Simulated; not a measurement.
# AlCo2, r2SCAN: a self-consistent calculation at fixed positions

Program: an electronic-structure code (development build), plane waves with its own PAW datasets. The cell is a known structure type with other elements put in, at an estimated volume. It was generated, and needn't be a real material.

## Input

Lengths are in Å, energies in eV and positions fractional. Keys for the starting density, mixing and convergence are left out.

```yaml
crystal:
  lattice:
    - [1.733901, 3.003204, 0.0]
    - [-1.733901, 3.003204, 0.0]
    - [0.0, 0.0, 3.37247]
  atoms:
    - { symbol: Al, position: [0.0, 0.0, 0.0] }
    - { symbol: Co, position: [0.3333, 0.3334, 0.5] }
    - { symbol: Co, position: [0.6666, 0.6667, 0.5] }
kpoints:
  mp_grid: { grid: [6, 6, 5], shift: [0.0, 0.0, 0.0] }
magnetization:
  spin_polarized: false
scf:
  occupations: { method: fermi_dirac, width: 0.0147 }
  lower_state_search: "off"
hamiltonian:
  pseudopotentials: { kind: paw }
  xc: r2scan
basis:
  ecutwfc: 500
```

## Result

- Free energy: -10801.6713 eV per cell, -3600.5571 eV per atom (its zero depends on the PAW datasets)
- Energy extrapolated to zero smearing: -10801.6693 eV per cell
- Valence electrons: 37
- k-points at the start of the run: 39
- Spin: not polarised

Electrons near each atom are the smooth valence density's integral over a sphere (radii in Å: Al 1.40, Co 1.39). The spheres may overlap, only waves up to 11 Å⁻¹ are summed, and the values aren't ionic charges.

| Atom | Electrons |
|---|---|
| Al 1 | 2.50 |
| Co 2 | 17.97 |
| Co 3 | 17.97 |

Long-wave Fourier components of the smooth valence density, as its integral over the cell times exp(-iG·r), in electrons:

| h k l | d, Å | Re | Im |
|---|---|---|---|
| 0 0 1 | 3.373 | -25.9 | 0.00 |
| 0 1 0 | 3.003 | -12.2 | 0.00 |
| 1 0 0 | 3.003 | -12.2 | 0.00 |
| 1 1 0 | 3.003 | -12.2 | 0.00 |
| 0 1 1 | 2.243 | 10.4 | 0.00 |
| 0 1 -1 | 2.243 | 10.4 | 0.00 |
| 1 0 1 | 2.243 | 10.4 | 0.00 |
| 1 0 -1 | 2.243 | 10.4 | 0.00 |
| 1 1 1 | 2.243 | 10.4 | 0.00 |
| 1 1 -1 | 2.243 | 10.4 | 0.00 |
| 1 -1 0 | 1.734 | 16.6 | 0.01 |
| 2 1 0 | 1.734 | 16.6 | 0.01 |
| 1 2 0 | 1.734 | 16.6 | -0.01 |
| 0 0 2 | 1.686 | 16.0 | 0.00 |

This state isn't known to be the ground state.
